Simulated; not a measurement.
# SnY7, r2SCAN: a self-consistent calculation at fixed positions

Program: an electronic-structure code (development build), plane waves with its own PAW datasets. The system is an isolated atom, molecule or cluster in a periodic box.

## Input

Lengths are in Å, energies in eV and positions fractional. Keys for the starting density, mixing and convergence are left out.

```yaml
crystal:
  lattice:
    - [15.100547, 0.0, 0.0]
    - [0.0, 15.100547, 0.0]
    - [0.0, 0.0, 15.100547]
  atoms:
    - { symbol: Sn, position: [0.5, 0.5, 0.5] }
    - { symbol: "Y", position: [0.467970768, 0.303311405, 0.5] }
    - { symbol: "Y", position: [0.395177059, 0.681558703, 0.5] }
    - { symbol: "Y", position: [0.322354233, 0.471404504, 0.393107239] }
    - { symbol: "Y", position: [0.322412468, 0.471404504, 0.606892761] }
    - { symbol: "Y", position: [0.686351895, 0.429393838, 0.5] }
    - { symbol: "Y", position: [0.613587303, 0.639548036, 0.393107239] }
    - { symbol: "Y", position: [0.613529068, 0.639548036, 0.606892761] }
kpoints:
  mp_grid: { grid: [1, 1, 1], shift: [0.0, 0.0, 0.0] }
magnetization:
  spin_polarized: true
scf:
  occupations: { method: fermi_dirac, width: 0.0222 }
hamiltonian:
  pseudopotentials: { kind: paw }
  xc: r2scan
basis:
  ecutwfc: 500
```

## Result

- Free energy: -33042.3012 eV per cell, -4130.2877 eV per atom (its zero depends on the PAW datasets)
- Energy extrapolated to zero smearing: -33042.3012 eV per cell
- Valence electrons: 91
- k-points at the start of the run: 1
- Spin: collinear
- Total spin moment of the cell: about -5.0 μB

Electrons near each atom are the smooth valence density's integral over a sphere (radii in Å: Sn 1.40, Y 1.40). The spheres may overlap, only waves up to 11 Å⁻¹ are summed, and the values aren't ionic charges. The spin moments are the program's own, from other spheres that don't overlap.

| Atom | Electrons | Spin moment, μB |
|---|---|---|
| Sn 1 | 12.44 | 0.04 |
| Y 2 | 8.72 | -0.39 |
| Y 3 | 8.70 | -0.28 |
| Y 4 | 8.75 | -0.17 |
| Y 5 | 8.75 | -0.17 |
| Y 6 | 8.73 | -0.37 |
| Y 7 | 8.77 | -0.48 |
| Y 8 | 8.77 | -0.48 |

Long-wave Fourier components of the smooth valence density, as its integral over the cell times exp(-iG·r), in electrons:

| h k l | d, Å | Re | Im |
|---|---|---|---|
| 0 0 1 | 15.101 | -78.6 | 0.00 |
| 0 1 0 | 15.101 | -65.5 | 7.55 |
| 1 0 0 | 15.101 | -61.9 | -4.04 |
| 0 1 1 | 10.678 | 56.2 | -4.74 |
| 0 1 -1 | 10.678 | 56.2 | -4.74 |
| 1 0 1 | 10.678 | 54.5 | 2.73 |
| 1 0 -1 | 10.678 | 54.5 | 2.74 |
| 1 1 0 | 10.678 | 36.7 | -2.05 |
| 1 -1 0 | 10.678 | 48.0 | 10.6 |
| 1 1 1 | 8.718 | -34.3 | 1.80 |
| 1 1 -1 | 8.718 | -34.3 | 1.79 |
| 1 -1 1 | 8.718 | -40.0 | -6.32 |
| 1 -1 -1 | 8.718 | -40.0 | -6.32 |
| 0 0 2 | 7.550 | 50.2 | 0.00 |

This state isn't known to be the ground state.
